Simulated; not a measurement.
# Rh2La2In4, PBE: a self-consistent calculation at fixed positions

Program: an electronic-structure code (development build), plane waves with its own PAW datasets. The cell matches entry 7222787 of the Crystallography Open Database, at 1.012 times its volume per atom.

## Input

Lengths are in Å, energies in eV and positions fractional. Keys for the starting density, mixing and convergence are left out.

```yaml
crystal:
  lattice:
    - [4.499296, 0.0, 0.0]
    - [2.249648, -5.148291, 0.0]
    - [0.0, 0.0, -7.981683]
  atoms:
    - { symbol: Rh, position: [0.78927, 0.42146, 0.75] }
    - { symbol: Rh, position: [0.21073, 0.57854, 0.25] }
    - { symbol: La, position: [0.06437, 0.87126, 0.75] }
    - { symbol: La, position: [0.93563, 0.12874, 0.25] }
    - { symbol: In, position: [0.35174, 0.29652, 0.94903] }
    - { symbol: In, position: [0.64826, 0.70348, 0.44903] }
    - { symbol: In, position: [0.64826, 0.70348, 0.05097] }
    - { symbol: In, position: [0.35174, 0.29652, 0.55097] }
kpoints:
  mp_grid: { grid: [5, 4, 3], shift: [0.5, 0.5, 0.0] }
magnetization:
  spin_polarized: false
scf:
  occupations: { method: fermi_dirac }
  lower_state_search: "off"
hamiltonian:
  pseudopotentials: { kind: paw }
  xc: pbe
basis:
  ecutwfc: 420
```

## Result

- Free energy: -47702.5434 eV per cell, -5962.8179 eV per atom (its zero depends on the PAW datasets)
- Energy extrapolated to zero smearing: -47702.4707 eV per cell
- Valence electrons: 108
- k-points at the start of the run: 20
- Spin: not polarised

Electrons near each atom are the smooth valence density's integral over a sphere (radii in Å: Rh 1.40, La 1.40, In 1.40). The spheres may overlap, only waves up to 11 Å⁻¹ are summed, and the values aren't ionic charges.

| Atom | Electrons |
|---|---|
| Rh 1 | 16.30 |
| Rh 2 | 16.30 |
| La 3 | 8.26 |
| La 4 | 8.26 |
| In 5 | 11.56 |
| In 6 | 11.56 |
| In 7 | 11.56 |
| In 8 | 11.56 |

Long-wave Fourier components of the smooth valence density, as its integral over the cell times exp(-iG·r), in electrons:

| h k l | d, Å | Re | Im |
|---|---|---|---|
| 0 1 0 | 5.148 | -27.4 | 0.00 |
| 0 1 1 | 4.326 | 15.3 | 0.00 |
| 0 1 -1 | 4.326 | -15.3 | 0.00 |
| 1 0 0 | 4.123 | -4.94 | 0.00 |
| 1 1 0 | 4.123 | -4.94 | 0.00 |
| 0 0 2 | 3.991 | -8.12 | 0.00 |
| 1 0 1 | 3.663 | -11.0 | 0.00 |
| 1 0 -1 | 3.663 | 11.0 | 0.00 |
| 1 1 1 | 3.663 | 11.0 | 0.00 |
| 1 1 -1 | 3.663 | -11.0 | 0.00 |
| 0 1 2 | 3.154 | 6.49 | 0.00 |
| 0 1 -2 | 3.154 | 6.49 | 0.00 |
| 1 0 2 | 2.868 | -25.8 | 0.00 |
| 1 0 -2 | 2.868 | -25.8 | 0.00 |

This state isn't known to be the ground state.
